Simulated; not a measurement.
# F4Bi4Al4, r2SCAN: a self-consistent calculation at fixed positions

Program: an electronic-structure code (development build), plane waves with its own PAW datasets. The cell is a known structure type with other elements put in, then strained and with its atoms displaced. It was generated, and needn't be a real material.

## Input

Lengths are in Å, energies in eV and positions fractional. Keys for the starting density, mixing and convergence are left out.

```yaml
crystal:
  lattice:
    - [6.091517, -0.13251, 0.043578]
    - [-0.094418, 4.094683, 0.010319]
    - [0.072103, 0.023961, 10.049926]
  atoms:
    - { symbol: F, position: [0.420115, 0.24992, 0.504069] }
    - { symbol: F, position: [0.08781, 0.774034, 0.023528] }
    - { symbol: F, position: [0.906902, 0.238242, 0.959784] }
    - { symbol: F, position: [0.620008, 0.775367, 0.489089] }
    - { symbol: Bi, position: [0.397468, 0.236678, 0.876247] }
    - { symbol: Bi, position: [0.118103, 0.744612, 0.372902] }
    - { symbol: Bi, position: [0.890955, 0.227922, 0.630944] }
    - { symbol: Bi, position: [0.605625, 0.766655, 0.127576] }
    - { symbol: Al, position: [0.213577, 0.246968, 0.086959] }
    - { symbol: Al, position: [0.323325, 0.747728, 0.584907] }
    - { symbol: Al, position: [0.729456, 0.240033, 0.416521] }
    - { symbol: Al, position: [0.790511, 0.716874, 0.914023] }
kpoints:
  mp_grid: { grid: [3, 5, 2], shift: [0.0, 0.0, 0.0] }
magnetization:
  spin_polarized: false
scf:
  occupations: { method: cold, width: 0.1383 }
  lower_state_search: "off"
hamiltonian:
  pseudopotentials: { kind: paw }
  xc: r2scan
basis:
  ecutwfc: 500
```

## Result

- Free energy: -55041.4142 eV per cell, -4586.7845 eV per atom (its zero depends on the PAW datasets)
- Energy extrapolated to zero smearing: -55041.4172 eV per cell
- Valence electrons: 100
- k-points at the start of the run: 16
- Spin: not polarised

Electrons near each atom are the smooth valence density's integral over a sphere (radii in Å: F 0.96, Bi 1.40, Al 1.40). The spheres may overlap, only waves up to 11 Å⁻¹ are summed, and the values aren't ionic charges.

| Atom | Electrons |
|---|---|
| F 1 | 6.74 |
| F 2 | 6.73 |
| F 3 | 6.73 |
| F 4 | 6.76 |
| Bi 5 | 12.92 |
| Bi 6 | 12.88 |
| Bi 7 | 12.91 |
| Bi 8 | 12.92 |
| Al 9 | 1.96 |
| Al 10 | 1.95 |
| Al 11 | 2.09 |
| Al 12 | 1.99 |

Long-wave Fourier components of the smooth valence density, as its integral over the cell times exp(-iG·r), in electrons:

| h k l | d, Å | Re | Im |
|---|---|---|---|
| 0 0 1 | 10.049 | 0.12 | 0.41 |
| 1 0 0 | 6.086 | -0.60 | 1.33 |
| 1 0 1 | 5.240 | -5.32 | 0.16 |
| 1 0 -1 | 5.173 | -1.09 | -1.84 |
| 0 0 2 | 5.024 | 26.1 | 1.79 |
| 0 1 0 | 4.092 | 5.18 | -0.10 |
| 1 0 2 | 3.903 | 17.6 | 1.01 |
| 1 0 -2 | 3.848 | -19.5 | 0.14 |
| 0 1 1 | 3.797 | 29.8 | 0.60 |
| 0 1 -1 | 3.782 | -28.1 | -1.08 |
| 1 -1 0 | 3.468 | -0.51 | 0.83 |
| 0 0 3 | 3.350 | -1.27 | 0.69 |
| 1 1 0 | 3.327 | 0.13 | 1.99 |
| 1 -1 1 | 3.282 | 4.06 | -0.80 |

This state isn't known to be the ground state.
